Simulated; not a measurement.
# Pd2Ag2Se4, PBEsol: a self-consistent calculation at fixed positions

Program: an electronic-structure code (development build), plane waves with its own PAW datasets. The cell is a known structure type with other elements put in, at an estimated volume. It was generated, and needn't be a real material.

## Input

Lengths are in Å, energies in eV and positions fractional. Keys for the starting density, mixing and convergence are left out.

```yaml
crystal:
  lattice:
    - [0.0, 5.77388586, 0.0]
    - [5.77388586, 0.0, 0.0]
    - [2.88694293, 2.88694293, -5.50169975]
  atoms:
    - { symbol: Pd, position: [0.5, 0.5, 0.0] }
    - { symbol: Pd, position: [0.25, 0.75, 0.5] }
    - { symbol: Ag, position: [0.0, 0.0, 0.0] }
    - { symbol: Ag, position: [0.75, 0.25, 0.5] }
    - { symbol: Se, position: [0.375, 0.3889, 0.75] }
    - { symbol: Se, position: [0.6111, 0.125, 0.25] }
    - { symbol: Se, position: [0.875, 0.8611, 0.75] }
    - { symbol: Se, position: [0.1389, 0.625, 0.25] }
kpoints:
  mp_grid: { grid: [4, 4, 3], shift: [0.5, 0.5, 0.5] }
magnetization:
  spin_polarized: false
scf:
  occupations: { method: fermi_dirac }
  lower_state_search: "off"
hamiltonian:
  pseudopotentials: { kind: paw }
  xc: pbesol
basis:
  ecutwfc: 420
```

## Result

- Free energy: -50554.4597 eV per cell, -6319.3075 eV per atom (its zero depends on the PAW datasets)
- Energy extrapolated to zero smearing: -50554.3390 eV per cell
- Valence electrons: 138
- k-points at the start of the run: 16
- Spin: not polarised

Electrons near each atom are the smooth valence density's integral over a sphere (radii in Å: Pd 1.40, Ag 1.40, Se 1.40). The spheres may overlap, only waves up to 11 Å⁻¹ are summed, and the values aren't ionic charges.

| Atom | Electrons |
|---|---|
| Pd 1 | 17.40 |
| Pd 2 | 17.40 |
| Ag 3 | 18.21 |
| Ag 4 | 18.21 |
| Se 5 | 15.14 |
| Se 6 | 15.14 |
| Se 7 | 15.14 |
| Se 8 | 15.14 |

Long-wave Fourier components of the smooth valence density, as its integral over the cell times exp(-iG·r), in electrons:

| h k l | d, Å | Re | Im |
|---|---|---|---|
| 0 1 0 | 5.113 | -0.71 | 0.71 |
| 0 1 1 | 5.113 | -0.71 | -0.71 |
| 1 0 0 | 5.113 | -0.71 | -0.71 |
| 1 0 1 | 5.113 | -0.71 | 0.71 |
| 1 1 0 | 3.279 | 51.4 | 45.5 |
| 1 1 2 | 3.279 | 51.4 | -45.5 |
| 1 -1 1 | 3.279 | 51.4 | 45.5 |
| 1 -1 -1 | 3.279 | 51.4 | -45.5 |
| 0 1 2 | 3.096 | 2.40 | -2.40 |
| 0 1 -1 | 3.096 | 2.40 | 2.40 |
| 1 0 2 | 3.096 | 2.40 | 2.40 |
| 1 0 -1 | 3.096 | 2.40 | -2.40 |
| 0 2 1 | 2.887 | 5.02 | 0.00 |
| 2 0 1 | 2.887 | 5.02 | 0.00 |

This state isn't known to be the ground state.
